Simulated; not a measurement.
# SmB6, LDA: a self-consistent calculation at fixed positions

Program: an electronic-structure code (development build), plane waves with its own PAW datasets. The cell is a known structure type with other elements put in, at an estimated volume. It was generated, and needn't be a real material.

## Input

Lengths are in Å, energies in eV and positions fractional. Keys for the starting density, mixing and convergence are left out.

```yaml
crystal:
  lattice:
    - [4.071252, 0.0, 0.0]
    - [0.0, 4.071252, 0.0]
    - [0.0, 0.0, 4.071252]
  atoms:
    - { symbol: Sm, position: [0.0, 0.0, 0.0] }
    - { symbol: B, position: [0.19853, 0.5, 0.5] }
    - { symbol: B, position: [0.5, 0.19853, 0.5] }
    - { symbol: B, position: [0.80147, 0.5, 0.5] }
    - { symbol: B, position: [0.5, 0.80147, 0.5] }
    - { symbol: B, position: [0.5, 0.5, 0.19853] }
    - { symbol: B, position: [0.5, 0.5, 0.80147] }
kpoints:
  mp_grid: { grid: [5, 5, 5], shift: [0.0, 0.0, 0.0] }
magnetization:
  spin_polarized: false
scf:
  occupations: { method: fermi_dirac }
  lower_state_search: "off"
hamiltonian:
  pseudopotentials: { kind: paw }
  xc: lda
basis:
  ecutwfc: 420
```

## Result

- Free energy: -8946.5217 eV per cell, -1278.0745 eV per atom (its zero depends on the PAW datasets)
- Energy extrapolated to zero smearing: -8946.1388 eV per cell
- Valence electrons: 34
- k-points at the start of the run: 10
- Spin: not polarised

Electrons near each atom are the smooth valence density's integral over a sphere (radii in Å: Sm 1.40, B 1.15). The spheres may overlap, only waves up to 11 Å⁻¹ are summed, and the values aren't ionic charges.

| Atom | Electrons |
|---|---|
| Sm 1 | 13.68 |
| B 2 | 3.69 |
| B 3 | 3.69 |
| B 4 | 3.69 |
| B 5 | 3.69 |
| B 6 | 3.69 |
| B 7 | 3.69 |

Long-wave Fourier components of the smooth valence density, as its integral over the cell times exp(-iG·r), in electrons:

| h k l | d, Å | Re | Im |
|---|---|---|---|
| 0 0 1 | 4.071 | 4.26 | 0.00 |
| 0 1 0 | 4.071 | 4.26 | 0.00 |
| 1 0 0 | 4.071 | 4.26 | 0.00 |
| 0 1 1 | 2.879 | 9.26 | 0.00 |
| 0 1 -1 | 2.879 | 9.26 | 0.00 |
| 1 0 1 | 2.879 | 9.26 | 0.00 |
| 1 0 -1 | 2.879 | 9.26 | 0.00 |
| 1 1 0 | 2.879 | 9.26 | 0.00 |
| 1 -1 0 | 2.879 | 9.26 | 0.00 |
| 1 1 1 | 2.350 | 8.36 | 0.00 |
| 1 1 -1 | 2.350 | 8.36 | 0.00 |
| 1 -1 1 | 2.350 | 8.36 | 0.00 |
| 1 -1 -1 | 2.350 | 8.36 | 0.00 |
| 0 0 2 | 2.036 | 6.73 | 0.00 |

This state isn't known to be the ground state.
